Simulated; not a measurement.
# O6W2, r2SCAN: a self-consistent calculation at fixed positions

Program: an electronic-structure code (development build), plane waves with its own PAW datasets. The cell is strained, with displaced atoms. It was generated, and needn't be a real material.

## Input

Lengths are in Å, energies in eV and positions fractional. Keys for the starting density, mixing and convergence are left out.

```yaml
crystal:
  lattice:
    - [5.66868955, 0.00845496, -0.00131391]
    - [0.00845496, 5.64576292, -0.00442495]
    - [-0.00088531, -0.00298154, 3.82097955]
  atoms:
    - { symbol: O, position: [0.24488131, 0.27064572, 0.48953058] }
    - { symbol: O, position: [0.75475712, 0.74670852, 0.54813469] }
    - { symbol: W, position: [0.24762086, 0.27956877, 0.9058092] }
    - { symbol: W, position: [0.74829779, 0.77083399, 0.09900921] }
    - { symbol: O, position: [0.00945211, 0.98307005, 0.99722404] }
    - { symbol: O, position: [0.48913499, 0.00621037, 0.98887135] }
    - { symbol: O, position: [0.51988922, 0.48710144, 0.98895926] }
    - { symbol: O, position: [0.98772229, 0.4883021, 0.99808768] }
kpoints:
  mp_grid: { grid: [3, 3, 5], shift: [0.5, 0.0, 0.0] }
magnetization:
  spin_polarized: false
scf:
  occupations: { method: fermi_dirac }
  lower_state_search: "off"
hamiltonian:
  pseudopotentials: { kind: paw }
  xc: r2scan
basis:
  ecutwfc: 500
```

## Result

- Free energy: -24206.0607 eV per cell, -3025.7576 eV per atom (its zero depends on the PAW datasets)
- Energy extrapolated to zero smearing: -24206.0606 eV per cell
- Valence electrons: 64
- k-points at the start of the run: 23
- Spin: not polarised

Electrons near each atom are the smooth valence density's integral over a sphere (radii in Å: O 0.95, W 1.40). The spheres may overlap, only waves up to 11 Å⁻¹ are summed, and the values aren't ionic charges.

| Atom | Electrons |
|---|---|
| O 1 | 6.04 |
| O 2 | 5.87 |
| W 3 | 13.57 |
| W 4 | 12.96 |
| O 5 | 5.66 |
| O 6 | 5.66 |
| O 7 | 5.68 |
| O 8 | 5.70 |

Long-wave Fourier components of the smooth valence density, as the integral over the cell of the density times exp(-iG·r), in electrons:

| h k l | d, Å | Re | Im |
|---|---|---|---|
| 1 0 0 | 5.669 | 0.41 | 0.44 |
| 0 1 0 | 5.646 | -1.42 | -0.34 |
| 1 1 0 | 4.006 | -27.9 | 2.32 |
| 1 -1 0 | 3.994 | 27.7 | 1.19 |
| 0 0 1 | 3.821 | 24.8 | 1.84 |
| 1 0 -1 | 3.169 | -7.09 | 0.74 |
| 1 0 1 | 3.168 | 6.65 | -0.01 |
| 0 1 -1 | 3.167 | -6.50 | 0.97 |
| 0 1 1 | 3.162 | 7.13 | -1.67 |
| 2 0 0 | 2.834 | -4.79 | -0.68 |
| 0 2 0 | 2.823 | -3.93 | 7.07 |
| 1 1 -1 | 2.767 | -1.98 | 1.25 |
| 1 1 1 | 2.763 | -2.23 | -0.39 |
| 1 -1 1 | 2.762 | 2.00 | 0.20 |

This state isn't known to be the ground state.
